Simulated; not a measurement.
# Ti4Se4, ωPBEh: a self-consistent calculation at fixed positions

Program: an electronic-structure code (development build), plane waves with its own PAW datasets. The cell is strained, with displaced atoms. It was generated, and needn't be a real material.

## Input

Lengths are in Å, energies in eV and positions fractional. Keys for the starting density, mixing and convergence are left out.

```yaml
crystal:
  lattice:
    - [6.470858, -0.047257, 0.006137]
    - [-0.025552, 3.44768, 0.023767]
    - [0.005909, 0.042323, 6.224641]
  atoms:
    - { symbol: Ti, position: [0.988944, 0.205092, 0.852509] }
    - { symbol: Ti, position: [0.513496, 0.694407, 0.317337] }
    - { symbol: Ti, position: [0.500456, 0.223709, 0.706341] }
    - { symbol: Ti, position: [0.029493, 0.634516, 0.194055] }
    - { symbol: Se, position: [0.228844, 0.237772, 0.430908] }
    - { symbol: Se, position: [0.270491, 0.736981, 0.916143] }
    - { symbol: Se, position: [0.712086, 0.215051, 0.09774] }
    - { symbol: Se, position: [0.785838, 0.696127, 0.594299] }
kpoints:
  mp_grid: { grid: [2, 4, 2], shift: [0, 0, 0] }
magnetization:
  spin_polarized: false
scf:
  occupations: { method: fermi_dirac }
hamiltonian:
  pseudopotentials: { kind: paw }
  xc: wpbeh
basis:
  ecutwfc: 420
```

## Result

The hybrid ran on the mesh above. Its free energy and density were then corrected to a 3×5×3 mesh, by adding the change that a PBE run showed between the two meshes.

- Free energy: -31888.7023 eV per cell, -3986.0878 eV per atom (its zero depends on the PAW datasets)
- Valence electrons: 112
- k-points at the start of the run: 12
- Spin: not polarised

Electrons near each atom are the smooth valence density's integral over a sphere (radii in Å: Ti 1.40, Se 1.40). The spheres may overlap, only waves up to 11 Å⁻¹ are summed, and the values aren't ionic charges.

| Atom | Electrons |
|---|---|
| Ti 1 | 11.16 |
| Ti 2 | 11.05 |
| Ti 3 | 11.01 |
| Ti 4 | 11.15 |
| Se 5 | 15.36 |
| Se 6 | 15.43 |
| Se 7 | 15.40 |
| Se 8 | 15.29 |

Long-wave Fourier components of the smooth valence density, as its integral over the cell times exp(-iG·r), in electrons:

| h k l | d, Å | Re | Im |
|---|---|---|---|
| 1 0 0 | 6.470 | -0.26 | -0.82 |
| 0 0 1 | 6.224 | 1.97 | 0.00 |
| 1 0 1 | 4.490 | 7.06 | 0.00 |
| 1 0 -1 | 4.481 | 7.40 | -0.34 |
| 0 1 0 | 3.447 | -6.02 | -2.53 |
| 2 0 0 | 3.235 | -12.4 | -3.52 |
| 0 0 2 | 3.112 | 1.90 | 1.35 |
| 1 -1 0 | 3.061 | -3.91 | -1.03 |
| 0 1 1 | 3.033 | 5.57 | 4.25 |
| 1 1 0 | 3.024 | -1.33 | 0.36 |
| 0 1 -1 | 2.998 | 1.82 | -6.57 |
| 2 0 1 | 2.873 | -9.84 | -3.65 |
| 2 0 -1 | 2.868 | 14.6 | -1.86 |
| 1 0 2 | 2.807 | 37.7 | -3.38 |

This state isn't known to be the ground state.
